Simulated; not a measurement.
# HfGd, r2SCAN: a self-consistent calculation at fixed positions

Program: an electronic-structure code (development build), plane waves with its own PAW datasets. The cell is a known structure type with other elements put in, at an estimated volume. It was generated, and needn't be a real material.

## Input

Lengths are in Å, energies in eV and positions fractional. Keys for the starting density, mixing and convergence are left out.

```yaml
crystal:
  lattice:
    - [0.0, 2.81779, 2.81779]
    - [2.81779, 0.0, 2.81779]
    - [2.81779, 2.81779, 0.0]
  atoms:
    - { symbol: Hf, position: [0.5, 0.5, 0.5] }
    - { symbol: Gd, position: [0.0, 0.0, 0.0] }
kpoints:
  mp_grid: { grid: [6, 6, 6], shift: [0.0, 0.0, 0.0] }
magnetization:
  spin_polarized: false
scf:
  occupations: { method: gaussian, width: 0.1072 }
  lower_state_search: standard
hamiltonian:
  pseudopotentials: { kind: paw }
  xc: r2scan
basis:
  ecutwfc: 500
```

## Result

- Free energy: -25068.5842 eV per cell, -12534.2921 eV per atom (its zero depends on the PAW datasets)
- Energy extrapolated to zero smearing: -25068.5746 eV per cell
- Valence electrons: 44
- k-points at the start of the run: 112 (the crystal's symmetry wasn't imposed)
- Spin: not polarised

Electrons near each atom are the smooth valence density's integral over a sphere (radii in Å: Hf 1.40, Gd 1.40). The spheres may overlap, only waves up to 11 Å⁻¹ are summed, and the values aren't ionic charges.

| Atom | Electrons |
|---|---|
| Hf 1 | 24.23 |
| Gd 2 | 16.37 |

Long-wave Fourier components of the smooth valence density, as its integral over the cell times exp(-iG·r), in electrons:

| h k l | d, Å | Re | Im |
|---|---|---|---|
| 0 0 1 | 3.254 | -7.03 | 0.00 |
| 0 1 0 | 3.254 | -7.01 | 0.00 |
| 1 0 0 | 3.254 | -7.03 | 0.00 |
| 1 1 1 | 3.254 | -7.03 | 0.00 |
| 0 1 1 | 2.818 | 26.5 | 0.00 |
| 1 0 1 | 2.818 | 26.5 | 0.00 |
| 1 1 0 | 2.818 | 26.5 | 0.00 |
| 0 1 -1 | 1.992 | 18.6 | 0.00 |
| 1 0 -1 | 1.992 | 18.7 | 0.00 |
| 1 1 2 | 1.992 | 18.7 | 0.00 |
| 1 2 1 | 1.992 | 18.6 | 0.00 |
| 1 -1 0 | 1.992 | 18.6 | 0.00 |
| 2 1 1 | 1.992 | 18.7 | 0.00 |
| 0 1 2 | 1.699 | -4.88 | 0.00 |

This state isn't known to be the ground state.
